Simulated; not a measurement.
# Nb2P2S2As, PBE: a self-consistent calculation at fixed positions

Program: an electronic-structure code (development build), plane waves with its own PAW datasets. The cell is a crystal's, with a point defect. It was generated, and needn't be a real material.

## Input

Lengths are in Å, energies in eV and positions fractional. Keys for the starting density, mixing and convergence are left out.

```yaml
crystal:
  lattice:
    - [0.00392, -0.058827, 5.034469]
    - [3.579068, -0.070864, 0.002852]
    - [1.665139, 6.336941, -2.589762]
  atoms:
    - { symbol: Nb, position: [0.621947, 0.881468, 0.247732] }
    - { symbol: Nb, position: [0.382705, 0.119445, 0.752908] }
    - { symbol: P, position: [0.236194, 0.493041, 0.002849] }
    - { symbol: P, position: [0.766822, 0.508079, 0.998296] }
    - { symbol: S, position: [0.205807, 0.782438, 0.428771] }
    - { symbol: S, position: [0.786549, 0.224563, 0.579782] }
    - { symbol: As, position: [0.043191, 0.306635, 0.275551] }
kpoints:
  mp_grid: { grid: [4, 5, 3], shift: [0.0, 0.0, 0.0] }
magnetization:
  spin_polarized: false
scf:
  occupations: { method: fermi_dirac }
  lower_state_search: "off"
hamiltonian:
  pseudopotentials: { kind: paw }
  xc: pbe
basis:
  ecutwfc: 420
```

## Result

- Free energy: -17272.6162 eV per cell, -2467.5166 eV per atom (its zero depends on the PAW datasets)
- Energy extrapolated to zero smearing: -17272.5333 eV per cell
- Valence electrons: 63
- k-points at the start of the run: 31
- Spin: not polarised

Electrons near each atom are the smooth valence density's integral over a sphere (radii in Å: Nb 1.40, P 1.39, S 1.32, As 1.40). The spheres may overlap, only waves up to 11 Å⁻¹ are summed, and the values aren't ionic charges.

| Atom | Electrons |
|---|---|
| Nb 1 | 11.34 |
| Nb 2 | 11.23 |
| P 3 | 4.73 |
| P 4 | 5.46 |
| S 5 | 6.00 |
| S 6 | 5.29 |
| As 7 | 15.58 |

Long-wave Fourier components of the smooth valence density, as its integral over the cell times exp(-iG·r), in electrons:

| h k l | d, Å | Re | Im |
|---|---|---|---|
| 0 0 1 | 6.338 | -2.65 | -13.0 |
| 1 0 -1 | 4.716 | -9.52 | 12.5 |
| 1 0 0 | 4.641 | 0.63 | -2.95 |
| 0 1 0 | 3.478 | 4.20 | -10.3 |
| 0 1 1 | 3.408 | -1.48 | 5.25 |
| 1 0 -2 | 3.274 | -3.50 | -0.92 |
| 1 0 1 | 3.200 | 1.73 | -9.70 |
| 0 0 2 | 3.169 | -16.8 | 3.06 |
| 1 1 0 | 2.917 | -14.4 | -7.70 |
| 1 -1 -1 | 2.914 | -17.9 | -1.88 |
| 0 1 -1 | 2.784 | -4.53 | -1.87 |
| 1 1 -1 | 2.697 | 3.74 | -4.28 |
| 0 1 2 | 2.679 | -7.97 | 7.61 |
| 1 -1 0 | 2.667 | -5.53 | 9.02 |

This state isn't known to be the ground state.
